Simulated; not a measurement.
# Cl4Bi2Ag2S2, r2SCAN0: a self-consistent calculation at fixed positions

Program: an electronic-structure code (development build), plane waves with its own PAW datasets. The cell is strained, with displaced atoms. It was generated, and needn't be a real material.

## Input

Lengths are in Å, energies in eV and positions fractional. Keys for the starting density, mixing and convergence are left out.

```yaml
crystal:
  lattice:
    - [3.888935, -0.065636, -0.017181]
    - [2.057789, -6.77574, 0.089267]
    - [0.038179, 0.125948, -8.617575]
  atoms:
    - { symbol: Cl, position: [0.338449, 0.321836, 0.437827] }
    - { symbol: Cl, position: [0.694869, 0.639041, 0.916147] }
    - { symbol: Cl, position: [0.71886, 0.672231, 0.568149] }
    - { symbol: Cl, position: [0.366578, 0.310566, 0.055764] }
    - { symbol: Bi, position: [0.335452, 0.404104, 0.752677] }
    - { symbol: Bi, position: [0.707561, 0.58188, 0.272434] }
    - { symbol: Ag, position: [0.045011, 0.979598, 0.497627] }
    - { symbol: Ag, position: [0.998235, 0.980508, 0.995723] }
    - { symbol: S, position: [0.961092, 0.162368, 0.758153] }
    - { symbol: S, position: [0.076026, 0.856618, 0.239018] }
kpoints:
  mp_grid: { grid: [3, 2, 1], shift: [0, 0, 0] }
magnetization:
  spin_polarized: false
scf:
  occupations: { method: gaussian, width: 0.0431 }
hamiltonian:
  pseudopotentials: { kind: paw }
  xc: r2scan0
basis:
  ecutwfc: 500
```

## Result

The hybrid ran on the mesh above. Its free energy and density were then corrected to a 5×3×2 mesh, by adding the change that an r2SCAN run showed between the two meshes.

- Free energy: -46175.0466 eV per cell, -4617.5047 eV per atom (its zero depends on the PAW datasets)
- Valence electrons: 108
- k-points at the start of the run: 4
- Spin: not polarised

Electrons near each atom are the smooth valence density's integral over a sphere (radii in Å: Cl 1.28, Bi 1.40, Ag 1.40, S 1.32). The spheres may overlap, only waves up to 11 Å⁻¹ are summed, and the values aren't ionic charges.

| Atom | Electrons |
|---|---|
| Cl 1 | 6.26 |
| Cl 2 | 6.27 |
| Cl 3 | 6.27 |
| Cl 4 | 6.25 |
| Bi 5 | 12.67 |
| Bi 6 | 12.53 |
| Ag 7 | 18.05 |
| Ag 8 | 18.12 |
| S 9 | 5.51 |
| S 10 | 5.49 |

Long-wave Fourier components of the smooth valence density, as its integral over the cell times exp(-iG·r), in electrons:

| h k l | d, Å | Re | Im |
|---|---|---|---|
| 0 0 1 | 8.614 | -1.16 | 1.62 |
| 0 1 0 | 6.738 | 6.91 | 1.89 |
| 0 1 -1 | 5.385 | -10.7 | -0.85 |
| 0 1 1 | 5.233 | 12.8 | -3.07 |
| 0 0 2 | 4.307 | 15.5 | 5.27 |
| 1 1 0 | 3.769 | 21.4 | 0.04 |
| 1 0 0 | 3.702 | 19.7 | -2.20 |
| 0 1 -2 | 3.678 | 35.0 | 5.60 |
| 0 1 2 | 3.582 | 33.6 | 0.35 |
| 1 1 1 | 3.454 | -6.20 | 5.01 |
| 1 1 -1 | 3.452 | 10.4 | 4.59 |
| 1 0 1 | 3.422 | 7.69 | 1.65 |
| 1 0 -1 | 3.380 | -7.54 | 3.66 |
| 0 2 0 | 3.369 | 23.4 | 6.35 |

This state isn't known to be the ground state.
